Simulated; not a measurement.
# IrCd2Na3O6, PBE with spin-orbit coupling: a self-consistent calculation at fixed positions

Program: an electronic-structure code (development build), plane waves with its own PAW datasets. The cell is strained, with displaced atoms. It was generated, and needn't be a real material.

## Input

Lengths are in Å, energies in eV and positions fractional. Keys for the starting density, mixing and convergence are left out.

```yaml
crystal:
  lattice:
    - [2.8178, 4.92275, -0.03763]
    - [2.85765, -4.945817, 0.01349]
    - [1.968154, 0.020036, -5.3652]
  atoms:
    - { symbol: Ir, position: [0.996666, 0.003268, 0.989972] }
    - { symbol: Cd, position: [0.675097, 0.340262, 0.985594] }
    - { symbol: Cd, position: [0.325036, 0.647081, 0.006321] }
    - { symbol: Na, position: [0.508865, 0.496683, 0.492652] }
    - { symbol: Na, position: [0.828859, 0.162089, 0.507667] }
    - { symbol: Na, position: [0.146803, 0.804069, 0.502644] }
    - { symbol: O, position: [0.635651, 0.919699, 0.21812] }
    - { symbol: O, position: [0.053249, 0.353118, 0.794218] }
    - { symbol: O, position: [0.367485, 0.074897, 0.775514] }
    - { symbol: O, position: [0.923283, 0.617703, 0.228641] }
    - { symbol: O, position: [0.792915, 0.776834, 0.802302] }
    - { symbol: O, position: [0.237437, 0.223667, 0.202587] }
kpoints:
  mp_grid: { grid: [4, 4, 4], shift: [0.0, 0.0, 0.0] }
magnetization:
  noncollinear: true
  spin_orbit: true
scf:
  occupations: { method: fermi_dirac }
hamiltonian:
  pseudopotentials: { kind: paw_fr }
  xc: pbe
basis:
  ecutwfc: 420
```

## Result

- Free energy: -36344.5817 eV per cell, -3028.7151 eV per atom (its zero depends on the PAW datasets)
- Energy extrapolated to zero smearing: -36344.5139 eV per cell
- Valence electrons: 120
- k-points at the start of the run: 36
- Spin: spinor wavefunctions, with every site's spin moment under 0.01 μB

Electrons near each atom are the smooth valence density's integral over a sphere (radii in Å: Ir 1.40, Cd 1.40, Na 1.40, O 0.95). The spheres may overlap, only waves up to 11 Å⁻¹ are summed, and the values aren't ionic charges.

| Atom | Electrons |
|---|---|
| Ir 1 | 16.41 |
| Cd 2 | 18.85 |
| Cd 3 | 18.76 |
| Na 4 | 8.48 |
| Na 5 | 8.41 |
| Na 6 | 8.45 |
| O 7 | 5.64 |
| O 8 | 5.69 |
| O 9 | 5.62 |
| O 10 | 5.60 |
| O 11 | 5.72 |
| O 12 | 5.63 |

Long-wave Fourier components of the smooth valence density, as its integral over the cell times exp(-iG·r), in electrons:

| h k l | d, Å | Re | Im |
|---|---|---|---|
| 0 0 1 | 5.357 | 32.3 | 1.62 |
| 1 -1 0 | 4.934 | 1.79 | -0.12 |
| 0 1 0 | 4.705 | -2.77 | -1.01 |
| 1 0 0 | 4.661 | 3.25 | 1.95 |
| 0 1 1 | 4.227 | 0.58 | 0.06 |
| 1 0 1 | 4.224 | -1.43 | 1.26 |
| 1 -1 1 | 3.648 | 1.28 | 1.62 |
| 1 -1 -1 | 3.610 | -2.38 | 2.41 |
| 0 1 -1 | 3.099 | -7.99 | -3.27 |
| 1 0 -1 | 3.075 | -1.96 | -2.33 |
| 1 -2 0 | 2.812 | 14.7 | 1.15 |
| 1 1 1 | 2.803 | 13.6 | 1.03 |
| 2 -1 0 | 2.784 | 12.6 | -0.32 |
| 1 0 2 | 2.714 | -8.98 | 1.78 |

This state isn't known to be the ground state.
